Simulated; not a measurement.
# Sr3BN, Hartree-Fock: a self-consistent calculation at fixed positions

Program: an electronic-structure code (development build), plane waves with its own PAW datasets. The cell is a known structure type with other elements put in, at an estimated volume. It was generated, and needn't be a real material.

## Input

Lengths are in Å, energies in eV and positions fractional. Keys for the starting density, mixing and convergence are left out.

```yaml
crystal:
  lattice:
    - [4.935997, 0.0, 0.0]
    - [0.0, 4.935997, 0.0]
    - [0.0, 0.0, 4.935997]
  atoms:
    - { symbol: Sr, position: [0.0, 0.5, 0.5] }
    - { symbol: Sr, position: [0.5, 0.0, 0.5] }
    - { symbol: Sr, position: [0.5, 0.5, 0.0] }
    - { symbol: B, position: [0.5, 0.5, 0.5] }
    - { symbol: "N", position: [0.0, 0.0, 0.0] }
kpoints:
  mp_grid: { grid: [2, 2, 2], shift: [0, 0, 0] }
magnetization:
  spin_polarized: false
scf:
  occupations: { method: fermi_dirac }
hamiltonian:
  pseudopotentials: { kind: paw }
  xc: hf
basis:
  ecutwfc: 420
```

## Result

The hybrid ran on the mesh above. Its free energy and density were then corrected to a 4×4×4 mesh, by adding the change that a PBE run showed between the two meshes.

- Free energy: -11027.2529 eV per cell, -2205.4506 eV per atom (its zero depends on the PAW datasets)
- Valence electrons: 38
- k-points at the start of the run: 4
- Spin: not polarised

Electrons near each atom are the smooth valence density's integral over a sphere (radii in Å: Sr 1.40, B 1.15, N 1.02). The spheres may overlap, only waves up to 11 Å⁻¹ are summed, and the values aren't ionic charges.

| Atom | Electrons |
|---|---|
| Sr 1 | 8.18 |
| Sr 2 | 8.18 |
| Sr 3 | 8.18 |
| B 4 | 2.89 |
| N 5 | 4.39 |

Long-wave Fourier components of the smooth valence density, as its integral over the cell times exp(-iG·r), in electrons:

| h k l | d, Å | Re | Im |
|---|---|---|---|
| 0 0 1 | 4.936 | -4.85 | 0.00 |
| 0 1 0 | 4.936 | -4.85 | 0.00 |
| 1 0 0 | 4.936 | -4.85 | 0.00 |
| 0 1 1 | 3.490 | 0.64 | 0.00 |
| 0 1 -1 | 3.490 | 0.64 | 0.00 |
| 1 0 1 | 3.490 | 0.64 | 0.00 |
| 1 0 -1 | 3.490 | 0.64 | 0.00 |
| 1 1 0 | 3.490 | 0.64 | 0.00 |
| 1 -1 0 | 3.490 | 0.64 | 0.00 |
| 1 1 1 | 2.850 | 14.9 | 0.00 |
| 1 1 -1 | 2.850 | 14.9 | 0.00 |
| 1 -1 1 | 2.850 | 14.9 | 0.00 |
| 1 -1 -1 | 2.850 | 14.9 | 0.00 |
| 0 0 2 | 2.468 | 14.2 | 0.00 |

This state isn't known to be the ground state.
